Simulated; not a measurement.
# Bi4Sm2AuTb, PBE +U: a self-consistent calculation at fixed positions

Program: an electronic-structure code (development build), plane waves with its own PAW datasets. The cell is a crystal's, with a point defect. It was generated, and needn't be a real material.

## Input

Lengths are in Å, energies in eV and positions fractional. Keys for the starting density, mixing and convergence are left out.

```yaml
crystal:
  lattice:
    - [4.43661, 0.068206, 0.033383]
    - [0.068206, 4.89983, -0.04178]
    - [0.070751, -0.088548, 9.785263]
  atoms:
    - { symbol: Bi, position: [0.247568, 0.300996, 0.788877] }
    - { symbol: Bi, position: [0.772047, 0.785931, 0.172288] }
    - { symbol: Sm, position: [0.739162, 0.744928, 0.740464], spin: 5.0 }
    - { symbol: Sm, position: [0.242661, 0.222247, 0.224202], spin: -5.0 }
    - { symbol: Bi, position: [0.700099, 0.299789, 0.495839] }
    - { symbol: Bi, position: [0.241904, 0.748588, 0.502608] }
    - { symbol: Au, position: [0.730389, 0.253587, 0.981645] }
    - { symbol: Tb, position: [0.22893, 0.736784, 0.991103], spin: 6.0 }
kpoints:
  mp_grid: { grid: [4, 4, 2], shift: [0.0, 0.0, 0.0] }
magnetization:
  spin_polarized: true
scf:
  occupations: { method: fermi_dirac, width: 0.073 }
hamiltonian:
  pseudopotentials: { kind: paw }
  xc: pbe
  hubbard:
    projectors: all-electron-ortho-atomic
    sites: [{ species: Sm, l: f, u_eff: 6.43 }]
basis:
  ecutwfc: 420
```

## Result

- Free energy: -89169.8164 eV per cell, -11146.2270 eV per atom (its zero depends on the PAW datasets)
- Energy extrapolated to zero smearing: -89169.7543 eV per cell
- Valence electrons: 130
- k-points at the start of the run: 20
- Spin: collinear
- Total spin moment of the cell: about 5.9 μB

Electrons near each atom are the smooth valence density's integral over a sphere (radii in Å: Bi 1.40, Sm 1.40, Au 1.40, Tb 1.40). The spheres may overlap, only waves up to 11 Å⁻¹ are summed, and the values aren't ionic charges. The spin moments are the program's own, from other spheres that don't overlap.

| Atom | Electrons | Spin moment, μB |
|---|---|---|
| Bi 1 | 13.04 | -0.02 |
| Bi 2 | 13.13 | 0.00 |
| Sm 3 | 13.97 | 5.90 |
| Sm 4 | 13.91 | -5.89 |
| Bi 5 | 12.89 | 0.00 |
| Bi 6 | 12.91 | 0.01 |
| Au 7 | 17.89 | 0.00 |
| Tb 8 | 17.03 | 5.76 |

Long-wave Fourier components of the smooth valence density, as its integral over the cell times exp(-iG·r), in electrons:

| h k l | d, Å | Re | Im |
|---|---|---|---|
| 0 0 1 | 9.783 | 19.3 | 4.33 |
| 0 1 0 | 4.898 | -4.56 | 0.64 |
| 0 0 2 | 4.892 | 12.8 | -4.04 |
| 1 0 0 | 4.435 | -1.30 | -0.18 |
| 0 1 -1 | 4.411 | 5.69 | 6.88 |
| 0 1 1 | 4.348 | -0.63 | -8.91 |
| 1 0 1 | 4.062 | 0.10 | -1.67 |
| 1 0 -1 | 4.016 | 7.05 | 3.05 |
| 0 1 -2 | 3.492 | -16.2 | 6.34 |
| 0 1 2 | 3.430 | 7.63 | -1.54 |
| 1 1 0 | 3.337 | 6.73 | 7.16 |
| 1 0 2 | 3.311 | 4.48 | 0.76 |
| 1 0 -2 | 3.261 | -9.66 | 3.46 |
| 0 0 3 | 3.261 | -10.2 | -0.47 |

This state isn't known to be the ground state. An open f shell has many self-consistent states, and a run often ends in a higher one.
